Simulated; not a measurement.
# N2SbTh2, HSE06: a self-consistent calculation at fixed positions

Program: an electronic-structure code (development build), plane waves with its own PAW datasets. The cell is strained, with displaced atoms. It was generated, and needn't be a real material.

## Input

Lengths are in Å, energies in eV and positions fractional. Keys for the starting density, mixing and convergence are left out.

```yaml
crystal:
  lattice:
    - [-0.000111, 4.078336, -0.000222]
    - [4.075435, -0.000111, 1.1e-05]
    - [2.037643, 2.039484, -6.827995]
  atoms:
    - { symbol: "N", position: [0.28461, 0.704518, 0.513442] }
    - { symbol: "N", position: [0.761745, 0.269126, 0.497769] }
    - { symbol: Sb, position: [0.086335, 0.029668, 0.963239] }
    - { symbol: Th, position: [0.36075, 0.390273, 0.325424] }
    - { symbol: Th, position: [0.713996, 0.641297, 0.659111] }
kpoints:
  mp_grid: { grid: [3, 3, 2], shift: [0, 0, 0] }
magnetization:
  spin_polarized: false
scf:
  occupations: { method: fermi_dirac }
hamiltonian:
  pseudopotentials: { kind: paw }
  xc: hse06
basis:
  ecutwfc: 420
```

## Result

The hybrid ran on the mesh above. Its free energy and density were then corrected to a 5×5×3 mesh, by adding the change that a PBE run showed between the two meshes.

- Free energy: -33735.5996 eV per cell, -6747.1199 eV per atom (its zero depends on the PAW datasets)
- Valence electrons: 49
- k-points at the start of the run: 10
- Spin: not polarised

Electrons near each atom are the smooth valence density's integral over a sphere (radii in Å: N 1.02, Sb 1.40, Th 1.40). The spheres may overlap, only waves up to 11 Å⁻¹ are summed, and the values aren't ionic charges.

| Atom | Electrons |
|---|---|
| N 1 | 5.15 |
| N 2 | 5.08 |
| Sb 3 | 13.05 |
| Th 4 | 8.72 |
| Th 5 | 8.80 |

Long-wave Fourier components of the smooth valence density, as its integral over the cell times exp(-iG·r), in electrons:

| h k l | d, Å | Re | Im |
|---|---|---|---|
| 0 0 1 | 6.828 | -5.91 | 2.98 |
| 1 0 1 | 3.908 | 4.86 | -2.34 |
| 1 0 0 | 3.908 | 3.59 | -4.23 |
| 0 1 0 | 3.905 | 0.66 | -1.29 |
| 0 1 1 | 3.905 | 9.09 | 0.66 |
| 0 0 2 | 3.414 | 11.7 | 3.32 |
| 1 0 2 | 3.038 | 15.5 | -1.58 |
| 1 0 -1 | 3.037 | 14.1 | -8.43 |
| 0 1 -1 | 3.036 | 17.6 | -4.52 |
| 0 1 2 | 3.036 | 15.5 | 2.39 |
| 1 -1 0 | 2.883 | 8.19 | -2.38 |
| 1 1 1 | 2.883 | 7.33 | -5.38 |
| 1 -1 1 | 2.656 | 12.5 | -2.46 |
| 1 1 2 | 2.656 | 10.2 | -2.00 |

This state isn't known to be the ground state.
